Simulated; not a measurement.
# Rb2Br6W, r2SCAN: a self-consistent calculation at fixed positions

Program: an electronic-structure code (development build), plane waves with its own PAW datasets. The cell matches entry 8104193 of the Crystallography Open Database, at 1.023 times its volume per atom.

## Input

Lengths are in Å, energies in eV and positions fractional. Keys for the starting density, mixing and convergence are left out.

```yaml
crystal:
  lattice:
    - [0.0, 5.283985, 5.283985]
    - [5.283985, 0.0, 5.283985]
    - [5.283985, 5.283985, 0.0]
  atoms:
    - { symbol: Rb, position: [0.25, 0.25, 0.25] }
    - { symbol: Rb, position: [0.75, 0.75, 0.75] }
    - { symbol: Br, position: [0.75979, 0.24021, 0.24021] }
    - { symbol: Br, position: [0.24021, 0.75979, 0.24021] }
    - { symbol: Br, position: [0.24021, 0.75979, 0.75979] }
    - { symbol: Br, position: [0.75979, 0.24021, 0.75979] }
    - { symbol: Br, position: [0.24021, 0.24021, 0.75979] }
    - { symbol: Br, position: [0.75979, 0.75979, 0.24021] }
    - { symbol: W, position: [0.0, 0.0, 0.0] }
kpoints:
  mp_grid: { grid: [3, 3, 3], shift: [0.0, 0.0, 0.0] }
magnetization:
  spin_polarized: false
scf:
  occupations: { method: fermi_dirac }
  lower_state_search: "off"
hamiltonian:
  pseudopotentials: { kind: paw }
  xc: r2scan
total_charge: -2
basis:
  ecutwfc: 500
```

## Result

- Free energy: -33709.8659 eV per cell, -3745.5407 eV per atom (its zero depends on the PAW datasets)
- Energy extrapolated to zero smearing: -33709.7297 eV per cell
- Valence electrons: 76
- k-points at the start of the run: 4
- Spin: not polarised

Electrons near each atom are the smooth valence density's integral over a sphere (radii in Å: Rb 1.40, Br 1.40, W 1.40). The spheres may overlap, only waves up to 11 Å⁻¹ are summed, and the values aren't ionic charges.

| Atom | Electrons |
|---|---|
| Rb 1 | 7.47 |
| Rb 2 | 7.47 |
| Br 3 | 6.24 |
| Br 4 | 6.24 |
| Br 5 | 6.24 |
| Br 6 | 6.24 |
| Br 7 | 6.24 |
| Br 8 | 6.24 |
| W 9 | 12.63 |

Long-wave Fourier components of the smooth valence density, as its integral over the cell times exp(-iG·r), in electrons:

| h k l | d, Å | Re | Im |
|---|---|---|---|
| 0 0 1 | 6.101 | 13.9 | 0.00 |
| 0 1 0 | 6.101 | 13.9 | 0.00 |
| 1 0 0 | 6.101 | 13.9 | 0.00 |
| 1 1 1 | 6.101 | 13.9 | 0.00 |
| 0 1 1 | 5.284 | 8.78 | 0.00 |
| 1 0 1 | 5.284 | 8.78 | 0.00 |
| 1 1 0 | 5.284 | 8.78 | 0.00 |
| 0 1 -1 | 3.736 | 11.5 | 0.00 |
| 1 0 -1 | 3.736 | 11.5 | 0.00 |
| 1 1 2 | 3.736 | 11.5 | 0.00 |
| 1 2 1 | 3.736 | 11.5 | 0.00 |
| 1 -1 0 | 3.736 | 11.5 | 0.00 |
| 2 1 1 | 3.736 | 11.5 | 0.00 |
| 0 1 2 | 3.186 | 7.55 | 0.00 |

This state isn't known to be the ground state.
